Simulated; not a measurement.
# F2TeGd2, HSE06: a self-consistent calculation at fixed positions

Program: an electronic-structure code (development build), plane waves with its own PAW datasets. The cell is a known structure type with other elements put in, then strained and with its atoms displaced. It was generated, and needn't be a real material.

## Input

Lengths are in Å, energies in eV and positions fractional. Keys for the starting density, mixing and convergence are left out.

```yaml
crystal:
  lattice:
    - [0.005417, 4.146325, -0.010211]
    - [4.191717, 0.005417, 0.010502]
    - [2.081957, 2.09202, -6.573503]
  atoms:
    - { symbol: F, position: [0.247942, 0.725006, 0.493716], spin: 0.0 }
    - { symbol: F, position: [0.776185, 0.240106, 0.494206], spin: 0.0 }
    - { symbol: Te, position: [0.986896, 0.013211, 0.005733], spin: 0.0 }
    - { symbol: Gd, position: [0.335562, 0.326866, 0.340983], spin: 7.0 }
    - { symbol: Gd, position: [0.645501, 0.656501, 0.682617], spin: 7.0 }
kpoints:
  mp_grid: { grid: [3, 3, 2], shift: [0, 0, 0] }
magnetization:
  spin_polarized: true
scf:
  occupations: { method: fermi_dirac }
  lower_state_search: full
hamiltonian:
  pseudopotentials: { kind: paw }
  xc: hse06
basis:
  ecutwfc: 420
```

## Result

The hybrid ran on the mesh above. Its free energy and density were then corrected to a 5×5×3 mesh, by adding the change that a PBE run showed between the two meshes.

- Free energy: -27276.1786 eV per cell, -5455.2357 eV per atom (its zero depends on the PAW datasets)
- Valence electrons: 66
- k-points at the start of the run: 10
- Spin: collinear
- Total spin moment of the cell: about 0.2 μB

Electrons near each atom are the smooth valence density's integral over a sphere (radii in Å: F 0.96, Te 1.40, Gd 1.40). The spheres may overlap, only waves up to 11 Å⁻¹ are summed, and the values aren't ionic charges. The spin moments are the program's own, from other spheres that don't overlap.

| Atom | Electrons | Spin moment, μB |
|---|---|---|
| F 1 | 6.80 | 0.00 |
| F 2 | 6.80 | 0.00 |
| Te 3 | 14.07 | -0.03 |
| Gd 4 | 15.68 | -7.00 |
| Gd 5 | 15.63 | 7.14 |

Long-wave Fourier components of the smooth valence density, as its integral over the cell times exp(-iG·r), in electrons:

| h k l | d, Å | Re | Im |
|---|---|---|---|
| 0 0 1 | 6.574 | -13.8 | 0.12 |
| 0 1 0 | 3.999 | -1.90 | -1.71 |
| 0 1 1 | 3.988 | -0.88 | -0.99 |
| 1 0 1 | 3.960 | -1.09 | 0.75 |
| 1 0 0 | 3.949 | -1.59 | 0.00 |
| 0 0 2 | 3.287 | 9.71 | 1.87 |
| 0 1 -1 | 3.037 | 30.6 | 2.22 |
| 0 1 2 | 3.022 | 29.4 | -3.57 |
| 1 0 2 | 3.019 | 31.0 | -1.74 |
| 1 0 -1 | 3.005 | 28.7 | 3.98 |
| 1 1 1 | 2.952 | 19.3 | -0.33 |
| 1 -1 0 | 2.944 | 19.1 | 3.66 |
| 1 -1 1 | 2.694 | 8.50 | 0.27 |
| 1 1 0 | 2.693 | 10.6 | -0.57 |

This state isn't known to be the ground state.
